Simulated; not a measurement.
# Cu2CaS2, r2SCAN: a self-consistent calculation at fixed positions

Program: an electronic-structure code (development build), plane waves with its own PAW datasets. The cell is strained, with displaced atoms. It was generated, and needn't be a real material.

## Input

Lengths are in Å, energies in eV and positions fractional. Keys for the starting density, mixing and convergence are left out.

```yaml
crystal:
  lattice:
    - [1.987162, 3.277677, -0.227067]
    - [-1.956622, 3.260045, -0.039507]
    - [-0.310522, -0.254805, 6.587571]
  atoms:
    - { symbol: Cu, position: [0.352866, 0.323396, 0.393882] }
    - { symbol: Cu, position: [0.657113, 0.672348, 0.617948] }
    - { symbol: Ca, position: [0.009941, 0.009957, 0.014913] }
    - { symbol: S, position: [0.311472, 0.366354, 0.761922] }
    - { symbol: S, position: [0.653262, 0.665487, 0.257961] }
kpoints:
  mp_grid: { grid: [5, 5, 3], shift: [0.0, 0.5, 0.5] }
magnetization:
  spin_polarized: false
scf:
  occupations: { method: fermi_dirac, width: 0.0945 }
  lower_state_search: "off"
hamiltonian:
  pseudopotentials: { kind: paw }
  xc: r2scan
basis:
  ecutwfc: 500
```

## Result

- Free energy: -16900.9736 eV per cell, -3380.1947 eV per atom (its zero depends on the PAW datasets)
- Energy extrapolated to zero smearing: -16900.9736 eV per cell
- Valence electrons: 60
- k-points at the start of the run: 38
- Spin: not polarised

Electrons near each atom are the smooth valence density's integral over a sphere (radii in Å: Cu 1.40, Ca 1.40, S 1.32). The spheres may overlap, only waves up to 11 Å⁻¹ are summed, and the values aren't ionic charges.

| Atom | Electrons |
|---|---|
| Cu 1 | 18.67 |
| Cu 2 | 18.69 |
| Ca 3 | 8.57 |
| S 4 | 5.53 |
| S 5 | 5.57 |

Long-wave Fourier components of the smooth valence density, as its integral over the cell times exp(-iG·r), in electrons:

| h k l | d, Å | Re | Im |
|---|---|---|---|
| 0 0 1 | 6.550 | -18.5 | 0.22 |
| 1 0 0 | 3.372 | -14.6 | -0.18 |
| 0 1 0 | 3.361 | -11.5 | -0.20 |
| 0 0 2 | 3.275 | 4.74 | -0.73 |
| 1 1 0 | 3.261 | -10.6 | -0.53 |
| 1 0 -1 | 3.158 | 29.6 | -0.57 |
| 0 1 1 | 3.040 | 3.20 | -1.43 |
| 1 1 -1 | 3.016 | 3.97 | 0.05 |
| 0 1 -1 | 2.943 | 28.0 | 1.69 |
| 1 0 1 | 2.860 | 6.93 | -0.46 |
| 1 1 1 | 2.832 | 27.2 | -2.39 |
| 1 0 -2 | 2.506 | -17.7 | -0.04 |
| 1 1 -2 | 2.408 | 26.9 | 1.68 |
| 0 1 2 | 2.394 | 27.2 | -2.84 |

This state isn't known to be the ground state.
